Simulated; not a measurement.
# Cs2P2Na2, PBE: a self-consistent calculation at fixed positions

Program: an electronic-structure code (development build), plane waves with its own PAW datasets. The cell is a known structure type with other elements put in, at an estimated volume. It was generated, and needn't be a real material.

## Input

Lengths are in Å, energies in eV and positions fractional. Keys for the starting density, mixing and convergence are left out.

```yaml
crystal:
  lattice:
    - [4.874731, 0.0, 0.0]
    - [0.0, 4.874731, 0.0]
    - [0.0, 0.0, 7.90019]
  atoms:
    - { symbol: Cs, position: [0.25, 0.25, 0.65] }
    - { symbol: Cs, position: [0.75, 0.75, 0.35] }
    - { symbol: P, position: [0.25, 0.25, 0.21] }
    - { symbol: P, position: [0.75, 0.75, 0.79] }
    - { symbol: Na, position: [0.75, 0.25, 0.0] }
    - { symbol: Na, position: [0.25, 0.75, 0.0] }
kpoints:
  mp_grid: { grid: [4, 4, 3], shift: [0.0, 0.0, 0.0] }
magnetization:
  spin_polarized: false
scf:
  occupations: { method: cold, width: 0.0187 }
  lower_state_search: "off"
hamiltonian:
  pseudopotentials: { kind: paw }
  xc: pbe
basis:
  ecutwfc: 420
```

## Result

- Free energy: -15826.2206 eV per cell, -2637.7034 eV per atom (its zero depends on the PAW datasets)
- Energy extrapolated to zero smearing: -15826.2200 eV per cell
- Valence electrons: 46
- k-points at the start of the run: 12
- Spin: not polarised

Electrons near each atom are the smooth valence density's integral over a sphere (radii in Å: Cs 1.40, P 1.39, Na 1.40). The spheres may overlap, only waves up to 11 Å⁻¹ are summed, and the values aren't ionic charges.

| Atom | Electrons |
|---|---|
| Cs 1 | 6.70 |
| Cs 2 | 6.70 |
| P 3 | 4.19 |
| P 4 | 4.19 |
| Na 5 | 8.33 |
| Na 6 | 8.33 |

Long-wave Fourier components of the smooth valence density, as its integral over the cell times exp(-iG·r), in electrons:

| h k l | d, Å | Re | Im |
|---|---|---|---|
| 0 0 1 | 7.900 | 10.4 | 0.00 |
| 0 1 1 | 4.149 | 1.87 | 0.00 |
| 0 1 -1 | 4.149 | -1.87 | 0.00 |
| 1 0 1 | 4.149 | 1.87 | 0.00 |
| 1 0 -1 | 4.149 | -1.87 | 0.00 |
| 0 0 2 | 3.950 | 6.64 | 0.00 |
| 1 1 0 | 3.447 | 1.64 | 0.00 |
| 1 -1 0 | 3.447 | -1.64 | 0.00 |
| 1 1 1 | 3.159 | 16.5 | 0.00 |
| 1 1 -1 | 3.159 | 16.5 | 0.00 |
| 1 -1 1 | 3.159 | -16.5 | 0.00 |
| 1 -1 -1 | 3.159 | -16.5 | 0.00 |
| 0 1 2 | 3.069 | -7.74 | 0.00 |
| 0 1 -2 | 3.069 | 7.74 | 0.00 |

This state isn't known to be the ground state.
